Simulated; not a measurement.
# Ru3LaF2, HSE06: a self-consistent calculation at fixed positions

Program: an electronic-structure code (development build), plane waves with its own PAW datasets. The cell is a known structure type with other elements put in, at an estimated volume. It was generated, and needn't be a real material.

## Input

Lengths are in Å, energies in eV and positions fractional. Keys for the starting density, mixing and convergence are left out.

```yaml
crystal:
  lattice:
    - [2.883474, 4.994318, 0.0]
    - [-2.883474, 4.994318, 0.0]
    - [0.0, 0.0, 3.180744]
  atoms:
    - { symbol: Ru, position: [0.5, 0.5, 0.5] }
    - { symbol: Ru, position: [0.5, 0.0, 0.5] }
    - { symbol: Ru, position: [0.0, 0.5, 0.5] }
    - { symbol: La, position: [0.0, 0.0, 0.0] }
    - { symbol: F, position: [0.3333, 0.3334, 0.0] }
    - { symbol: F, position: [0.6666, 0.6667, 0.0] }
kpoints:
  mp_grid: { grid: [2, 2, 4], shift: [0, 0, 0] }
magnetization:
  spin_polarized: false
scf:
  occupations: { method: cold, width: 0.2699 }
hamiltonian:
  pseudopotentials: { kind: paw }
  xc: hse06
basis:
  ecutwfc: 420
```

## Result

The hybrid ran on the mesh above. Its free energy and density were then corrected to a 4×4×6 mesh, by adding the change that a PBE run showed between the two meshes.

- Free energy: -25503.8036 eV per cell, -4250.6339 eV per atom (its zero depends on the PAW datasets)
- Valence electrons: 73
- k-points at the start of the run: 9
- Spin: not polarised

Electrons near each atom are the smooth valence density's integral over a sphere (radii in Å: Ru 1.40, La 1.40, F 0.96). The spheres may overlap, only waves up to 11 Å⁻¹ are summed, and the values aren't ionic charges.

| Atom | Electrons |
|---|---|
| Ru 1 | 14.94 |
| Ru 2 | 14.94 |
| Ru 3 | 14.94 |
| La 4 | 8.25 |
| F 5 | 6.73 |
| F 6 | 6.73 |

Long-wave Fourier components of the smooth valence density, as its integral over the cell times exp(-iG·r), in electrons:

| h k l | d, Å | Re | Im |
|---|---|---|---|
| 0 1 0 | 4.994 | -12.1 | 0.00 |
| 1 0 0 | 4.994 | -12.1 | 0.00 |
| 1 1 0 | 4.994 | -12.1 | 0.00 |
| 0 0 1 | 3.181 | -15.3 | 0.00 |
| 1 -1 0 | 2.884 | 4.59 | 0.01 |
| 1 2 0 | 2.884 | 4.59 | 0.00 |
| 2 1 0 | 2.884 | 4.59 | 0.00 |
| 0 1 1 | 2.683 | 6.78 | 0.00 |
| 0 1 -1 | 2.683 | 6.78 | 0.00 |
| 1 0 1 | 2.683 | 6.78 | 0.00 |
| 1 0 -1 | 2.683 | 6.78 | 0.00 |
| 1 1 1 | 2.683 | 6.78 | 0.00 |
| 1 1 -1 | 2.683 | 6.78 | 0.00 |
| 0 2 0 | 2.497 | 21.6 | 0.00 |

This state isn't known to be the ground state.
